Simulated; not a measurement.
# Ta6Tl2, LDA with spin-orbit coupling: a self-consistent calculation at fixed positions

Program: an electronic-structure code (development build), plane waves with its own PAW datasets. The cell is a known structure type with other elements put in, at an estimated volume. It was generated, and needn't be a real material.

## Input

Lengths are in Å, energies in eV and positions fractional. Keys for the starting density, mixing and convergence are left out.

```yaml
crystal:
  lattice:
    - [5.341701, 0.0, 0.0]
    - [0.0, 5.341701, 0.0]
    - [0.0, 0.0, 5.341701]
  atoms:
    - { symbol: Ta, position: [0.25, 0.0, 0.5] }
    - { symbol: Ta, position: [0.5, 0.75, 0.0] }
    - { symbol: Ta, position: [0.75, 0.0, 0.5] }
    - { symbol: Ta, position: [0.5, 0.25, 0.0] }
    - { symbol: Ta, position: [0.0, 0.5, 0.75] }
    - { symbol: Ta, position: [0.0, 0.5, 0.25] }
    - { symbol: Tl, position: [0.0, 0.0, 0.0] }
    - { symbol: Tl, position: [0.5, 0.5, 0.5] }
kpoints:
  mp_grid: { grid: [4, 4, 4], shift: [0.0, 0.0, 0.0] }
magnetization:
  noncollinear: true
  spin_orbit: true
scf:
  occupations: { method: fermi_dirac }
hamiltonian:
  pseudopotentials: { kind: paw_fr }
  xc: lda
basis:
  ecutwfc: 420
```

## Result

- Free energy: -80585.2444 eV per cell, -10073.1555 eV per atom (its zero depends on the PAW datasets)
- Energy extrapolated to zero smearing: -80585.0848 eV per cell
- Valence electrons: 104
- k-points at the start of the run: 10
- Spin: spinor wavefunctions, with every site's spin moment under 0.01 μB

Electrons near each atom are the smooth valence density's integral over a sphere (radii in Å: Ta 1.40, Tl 1.40). The spheres may overlap, only waves up to 11 Å⁻¹ are summed, and the values aren't ionic charges.

| Atom | Electrons |
|---|---|
| Ta 1 | 11.25 |
| Ta 2 | 11.25 |
| Ta 3 | 11.25 |
| Ta 4 | 11.25 |
| Ta 5 | 11.25 |
| Ta 6 | 11.25 |
| Tl 7 | 11.72 |
| Tl 8 | 11.72 |

Long-wave Fourier components of the smooth valence density, as its integral over the cell times exp(-iG·r), in electrons:

| h k l | d, Å | Re | Im |
|---|---|---|---|
| 0 1 1 | 3.777 | 0.48 | 0.00 |
| 0 1 -1 | 3.777 | 0.48 | 0.00 |
| 1 0 1 | 3.777 | 0.48 | 0.00 |
| 1 0 -1 | 3.777 | 0.48 | 0.00 |
| 1 1 0 | 3.777 | 0.48 | 0.00 |
| 1 -1 0 | 3.777 | 0.48 | 0.00 |
| 0 0 2 | 2.671 | 23.4 | 0.00 |
| 0 2 0 | 2.671 | 23.4 | 0.00 |
| 2 0 0 | 2.671 | 23.4 | 0.00 |
| 0 1 2 | 2.389 | 18.9 | 0.00 |
| 0 1 -2 | 2.389 | 18.9 | 0.00 |
| 0 2 1 | 2.389 | -18.9 | 0.00 |
| 0 2 -1 | 2.389 | -18.9 | 0.00 |
| 1 0 2 | 2.389 | -18.9 | 0.00 |

This state isn't known to be the ground state.
